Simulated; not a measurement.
# TmMn6Si6, PBE: a self-consistent calculation at fixed positions

Program: an electronic-structure code (development build), plane waves with its own PAW datasets. The cell is a known structure type with other elements put in, then strained and with its atoms displaced. It was generated, and needn't be a real material.

## Input

Lengths are in Å, energies in eV and positions fractional. Keys for the starting density, mixing and convergence are left out.

```yaml
crystal:
  lattice:
    - [2.526426, 4.386376, 0.049597]
    - [-2.552456, 4.401404, 0.013422]
    - [0.056575, 0.056903, 7.952006]
  atoms:
    - { symbol: Tm, position: [0.016503, 0.98792, 0.020816] }
    - { symbol: Mn, position: [0.467777, 0.512265, 0.250448] }
    - { symbol: Mn, position: [0.542531, 0.01107, 0.251627] }
    - { symbol: Mn, position: [0.961952, 0.503514, 0.27576] }
    - { symbol: Mn, position: [0.045707, 0.509861, 0.743094] }
    - { symbol: Mn, position: [0.497214, 0.958572, 0.766261] }
    - { symbol: Mn, position: [0.524578, 0.505711, 0.731375] }
    - { symbol: Si, position: [0.34384, 0.354634, 0.525199] }
    - { symbol: Si, position: [0.636601, 0.685823, 0.500226] }
    - { symbol: Si, position: [0.304454, 0.332322, 0.013572] }
    - { symbol: Si, position: [0.659058, 0.631036, 0.043675] }
    - { symbol: Si, position: [0.998084, 0.999873, 0.333396] }
    - { symbol: Si, position: [0.07244, 0.957477, 0.633361] }
kpoints:
  mp_grid: { grid: [4, 4, 3], shift: [0.0, 0.0, 0.0] }
magnetization:
  spin_polarized: false
scf:
  occupations: { method: fermi_dirac }
  lower_state_search: "off"
hamiltonian:
  pseudopotentials: { kind: paw }
  xc: pbe
basis:
  ecutwfc: 420
```

## Result

- Free energy: -40120.7791 eV per cell, -3086.2138 eV per atom (its zero depends on the PAW datasets)
- Energy extrapolated to zero smearing: -40120.3509 eV per cell
- Valence electrons: 137
- k-points at the start of the run: 26
- Spin: not polarised

Electrons near each atom are the smooth valence density's integral over a sphere (radii in Å: Tm 1.40, Mn 1.40, Si 1.40). The spheres may overlap, only waves up to 11 Å⁻¹ are summed, and the values aren't ionic charges.

| Atom | Electrons |
|---|---|
| Tm 1 | 21.14 |
| Mn 2 | 15.26 |
| Mn 3 | 15.08 |
| Mn 4 | 15.12 |
| Mn 5 | 14.99 |
| Mn 6 | 14.92 |
| Mn 7 | 15.18 |
| Si 8 | 3.83 |
| Si 9 | 3.81 |
| Si 10 | 3.63 |
| Si 11 | 3.87 |
| Si 12 | 3.65 |
| Si 13 | 3.51 |

Long-wave Fourier components of the smooth valence density, as its integral over the cell times exp(-iG·r), in electrons:

| h k l | d, Å | Re | Im |
|---|---|---|---|
| 0 0 1 | 7.951 | 14.0 | -3.91 |
| 0 1 0 | 4.409 | -7.10 | 6.85 |
| 1 1 0 | 4.394 | -3.50 | 0.20 |
| 1 0 0 | 4.385 | -6.67 | -1.39 |
| 0 0 2 | 3.975 | -47.4 | -4.29 |
| 1 0 1 | 3.872 | 20.5 | -4.98 |
| 1 1 1 | 3.869 | 19.1 | -3.12 |
| 0 1 -1 | 3.864 | 23.8 | 3.58 |
| 0 1 1 | 3.847 | 16.6 | -2.21 |
| 1 1 -1 | 3.822 | 11.4 | 1.98 |
| 1 0 -1 | 3.809 | 7.89 | 0.88 |
| 1 0 2 | 2.974 | 31.7 | -4.25 |
| 1 1 2 | 2.969 | 32.2 | -12.7 |
| 0 1 -2 | 2.960 | 32.6 | -1.76 |

This state isn't known to be the ground state.
